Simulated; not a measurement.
# Cu8Ba2S6, PBE: a self-consistent calculation at fixed positions

Program: an electronic-structure code (development build), plane waves with its own PAW datasets. The cell matches entry 1527568 of the Crystallography Open Database, at 1.040 times its volume per atom.

## Input

Lengths are in Å, energies in eV and positions fractional. Keys for the starting density, mixing and convergence are left out.

```yaml
crystal:
  lattice:
    - [4.111903, 0.0, 0.0]
    - [2.055951, -7.023234, 0.0]
    - [0.0, 0.0, -10.510054]
  atoms:
    - { symbol: Cu, position: [0.1076, 0.7848, 0.4691] }
    - { symbol: Cu, position: [0.8924, 0.2152, 0.9691] }
    - { symbol: Cu, position: [0.8924, 0.2152, 0.5309] }
    - { symbol: Cu, position: [0.1076, 0.7848, 0.0309] }
    - { symbol: Ba, position: [0.2456, 0.5088, 0.75] }
    - { symbol: Ba, position: [0.7544, 0.4912, 0.25] }
    - { symbol: S, position: [0.0684, 0.8632, 0.25] }
    - { symbol: S, position: [0.9316, 0.1368, 0.75] }
    - { symbol: S, position: [0.6492, 0.7016, 0.5536] }
    - { symbol: S, position: [0.3508, 0.2984, 0.0536] }
    - { symbol: S, position: [0.3508, 0.2984, 0.4464] }
    - { symbol: S, position: [0.6492, 0.7016, 0.9464] }
    - { symbol: Cu, position: [0.4977, 0.0046, 0.6268] }
    - { symbol: Cu, position: [0.5023, 0.9954, 0.1268] }
    - { symbol: Cu, position: [0.5023, 0.9954, 0.3732] }
    - { symbol: Cu, position: [0.4977, 0.0046, 0.8732] }
kpoints:
  mp_grid: { grid: [5, 3, 2], shift: [0.0, 0.0, 0.5] }
magnetization:
  spin_polarized: false
scf:
  occupations: { method: fermi_dirac }
  lower_state_search: "off"
hamiltonian:
  pseudopotentials: { kind: paw }
  xc: pbe
basis:
  ecutwfc: 420
```

## Result

- Free energy: -70322.9986 eV per cell, -4395.1874 eV per atom (its zero depends on the PAW datasets)
- Energy extrapolated to zero smearing: -70322.9963 eV per cell
- Valence electrons: 208
- k-points at the start of the run: 8
- Spin: not polarised

Electrons near each atom are the smooth valence density's integral over a sphere (radii in Å: Cu 1.40, Ba 1.40, S 1.32). The spheres may overlap, only waves up to 11 Å⁻¹ are summed, and the values aren't ionic charges.

| Atom | Electrons |
|---|---|
| Cu 1 | 18.63 |
| Cu 2 | 18.63 |
| Cu 3 | 18.63 |
| Cu 4 | 18.63 |
| Ba 5 | 7.38 |
| Ba 6 | 7.38 |
| S 7 | 5.36 |
| S 8 | 5.36 |
| S 9 | 5.42 |
| S 10 | 5.42 |
| S 11 | 5.42 |
| S 12 | 5.42 |
| Cu 13 | 18.55 |
| Cu 14 | 18.55 |
| Cu 15 | 18.55 |
| Cu 16 | 18.55 |

Long-wave Fourier components of the smooth valence density, as its integral over the cell times exp(-iG·r), in electrons:

| h k l | d, Å | Re | Im |
|---|---|---|---|
| 0 1 0 | 7.023 | 72.1 | 0.00 |
| 0 1 1 | 5.839 | 15.0 | 0.00 |
| 0 1 -1 | 5.839 | -15.0 | 0.00 |
| 0 0 2 | 5.255 | 54.2 | 0.00 |
| 0 1 2 | 4.208 | 13.6 | 0.00 |
| 0 1 -2 | 4.208 | 13.6 | 0.00 |
| 1 0 0 | 3.946 | -16.0 | 0.00 |
| 1 1 0 | 3.946 | -16.0 | 0.00 |
| 1 0 1 | 3.694 | -4.35 | 0.00 |
| 1 0 -1 | 3.694 | 4.35 | 0.00 |
| 1 1 1 | 3.694 | 4.35 | 0.00 |
| 1 1 -1 | 3.694 | -4.35 | 0.00 |
| 0 2 0 | 3.512 | 2.61 | 0.00 |
| 0 2 1 | 3.331 | 16.7 | 0.00 |

This state isn't known to be the ground state.
